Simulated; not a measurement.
# H8Os2Mg4, PBE: a self-consistent calculation at fixed positions

Program: an electronic-structure code (development build), plane waves with its own PAW datasets. The cell is a known structure type with other elements put in, then strained and with its atoms displaced. It was generated, and needn't be a real material.

## Input

Lengths are in Å, energies in eV and positions fractional. Keys for the starting density, mixing and convergence are left out.

```yaml
crystal:
  lattice:
    - [3.496748, 4.230689, 0.010712]
    - [3.514998, -4.245888, 0.012965]
    - [-0.016303, 0.001292, -4.787385]
  atoms:
    - { symbol: H, position: [0.28247, 0.719619, 0.516457] }
    - { symbol: H, position: [0.719696, 0.268301, 0.017088] }
    - { symbol: H, position: [0.716677, 0.268594, 0.48239] }
    - { symbol: H, position: [0.28583, 0.72173, 0.97735] }
    - { symbol: Os, position: [0.13504, 0.8688, 0.750265] }
    - { symbol: Os, position: [0.867509, 0.136089, 0.255743] }
    - { symbol: H, position: [0.87641, 0.653925, 0.754509] }
    - { symbol: H, position: [0.126171, 0.343648, 0.249989] }
    - { symbol: H, position: [0.655393, 0.884568, 0.258042] }
    - { symbol: H, position: [0.337909, 0.124975, 0.752751] }
    - { symbol: Mg, position: [0.646473, 0.92734, 0.749587] }
    - { symbol: Mg, position: [0.353564, 0.071945, 0.253269] }
    - { symbol: Mg, position: [0.926633, 0.648559, 0.243635] }
    - { symbol: Mg, position: [0.07439, 0.350727, 0.746701] }
kpoints:
  mp_grid: { grid: [4, 4, 4], shift: [0.5, 0.5, 0.5] }
magnetization:
  spin_polarized: false
scf:
  occupations: { method: fermi_dirac }
  lower_state_search: "off"
hamiltonian:
  pseudopotentials: { kind: paw }
  xc: pbe
basis:
  ecutwfc: 420
```

## Result

- Free energy: -30595.1029 eV per cell, -2185.3645 eV per atom (its zero depends on the PAW datasets)
- Energy extrapolated to zero smearing: -30595.1028 eV per cell
- Valence electrons: 80
- k-points at the start of the run: 32
- Spin: not polarised

Electrons near each atom are the smooth valence density's integral over a sphere (radii in Å: H 0.66, Os 1.40, Mg 1.40). The spheres may overlap, only waves up to 11 Å⁻¹ are summed, and the values aren't ionic charges.

| Atom | Electrons |
|---|---|
| H 1 | 0.71 |
| H 2 | 0.73 |
| H 3 | 0.74 |
| H 4 | 0.72 |
| Os 5 | 15.37 |
| Os 6 | 15.43 |
| H 7 | 0.74 |
| H 8 | 0.75 |
| H 9 | 0.76 |
| H 10 | 0.76 |
| Mg 11 | 9.11 |
| Mg 12 | 9.12 |
| Mg 13 | 9.09 |
| Mg 14 | 9.11 |

Long-wave Fourier components of the smooth valence density, as its integral over the cell times exp(-iG·r), in electrons:

| h k l | d, Å | Re | Im |
|---|---|---|---|
| 0 1 0 | 5.414 | 23.2 | -0.34 |
| 1 0 0 | 5.391 | 22.7 | -0.22 |
| 0 0 1 | 4.787 | -0.49 | 0.03 |
| 1 -1 0 | 4.238 | -11.2 | 0.14 |
| 0 1 -1 | 3.596 | 10.5 | 0.51 |
| 1 0 -1 | 3.588 | -11.2 | 0.11 |
| 0 1 1 | 3.576 | -11.4 | 0.94 |
| 1 0 1 | 3.571 | 11.2 | -0.13 |
| 1 1 0 | 3.506 | -5.90 | -0.43 |
| 1 -1 1 | 3.174 | -6.74 | -0.43 |
| 1 -1 -1 | 3.172 | 6.85 | -1.03 |
| 1 1 -1 | 2.838 | -0.45 | 0.24 |
| 1 1 1 | 2.819 | -0.09 | 0.21 |
| 0 2 0 | 2.707 | -0.25 | -0.08 |

This state isn't known to be the ground state.
